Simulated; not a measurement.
# Ta2Nd2O8, PBE: a self-consistent calculation at fixed positions

Program: an electronic-structure code (development build), plane waves with its own PAW datasets. The cell matches entry 7707930 of the Crystallography Open Database, at 0.990 times its volume per atom.

## Input

Lengths are in Å, energies in eV and positions fractional. Keys for the starting density, mixing and convergence are left out.

```yaml
crystal:
  lattice:
    - [0.0, 5.344364, 0.0]
    - [5.344364, 0.0, 0.0]
    - [2.672182, 2.672182, -5.743261]
  atoms:
    - { symbol: Ta, position: [0.375, 0.125, 0.75] }
    - { symbol: Ta, position: [0.625, 0.875, 0.25] }
    - { symbol: Nd, position: [0.875, 0.625, 0.75] }
    - { symbol: Nd, position: [0.125, 0.375, 0.25] }
    - { symbol: O, position: [0.2107, 0.3768, 0.5768] }
    - { symbol: O, position: [0.8768, 0.2125, 0.0768] }
    - { symbol: O, position: [0.7125, 0.0464, 0.5768] }
    - { symbol: O, position: [0.5464, 0.7107, 0.0768] }
    - { symbol: O, position: [0.7893, 0.6232, 0.4232] }
    - { symbol: O, position: [0.1232, 0.7875, 0.9232] }
    - { symbol: O, position: [0.2875, 0.9536, 0.4232] }
    - { symbol: O, position: [0.4536, 0.2893, 0.9232] }
kpoints:
  mp_grid: { grid: [4, 4, 3], shift: [0.0, 0.0, 0.0] }
magnetization:
  spin_polarized: false
scf:
  occupations: { method: fermi_dirac }
  lower_state_search: "off"
hamiltonian:
  pseudopotentials: { kind: paw }
  xc: pbe
basis:
  ecutwfc: 420
```

## Result

- Free energy: -39080.6244 eV per cell, -3256.7187 eV per atom (its zero depends on the PAW datasets)
- Energy extrapolated to zero smearing: -39079.9869 eV per cell
- Valence electrons: 102
- k-points at the start of the run: 26
- Spin: not polarised

Electrons near each atom are the smooth valence density's integral over a sphere (radii in Å: Ta 1.40, Nd 1.40, O 0.95). The spheres may overlap, only waves up to 11 Å⁻¹ are summed, and the values aren't ionic charges.

| Atom | Electrons |
|---|---|
| Ta 1 | 12.05 |
| Ta 2 | 12.05 |
| Nd 3 | 11.48 |
| Nd 4 | 11.48 |
| O 5 | 5.75 |
| O 6 | 5.75 |
| O 7 | 5.75 |
| O 8 | 5.75 |
| O 9 | 5.75 |
| O 10 | 5.75 |
| O 11 | 5.75 |
| O 12 | 5.75 |

Long-wave Fourier components of the smooth valence density, as the integral over the cell of the density times exp(-iG·r), in electrons:

| h k l | d, Å | Re | Im |
|---|---|---|---|
| 0 1 0 | 4.846 | 1.79 | 0.00 |
| 0 1 1 | 4.846 | 1.79 | 0.00 |
| 1 0 0 | 4.846 | -1.79 | 0.00 |
| 1 0 1 | 4.846 | 1.79 | 0.00 |
| 1 1 0 | 3.157 | -27.5 | 0.00 |
| 1 1 2 | 3.157 | 27.5 | 0.00 |
| 1 -1 1 | 3.157 | 27.5 | 0.00 |
| 1 -1 -1 | 3.157 | -27.5 | 0.00 |
| 0 1 2 | 3.112 | -6.13 | 0.00 |
| 0 1 -1 | 3.112 | -6.13 | 0.00 |
| 1 0 2 | 3.112 | 6.13 | 0.00 |
| 1 0 -1 | 3.112 | -6.13 | 0.00 |
| 0 0 2 | 2.872 | -4.74 | 0.00 |
| 0 2 1 | 2.672 | -2.26 | 0.00 |

This state isn't known to be the ground state. Spin polarisation was switched off, and a magnetic state may lie much lower.
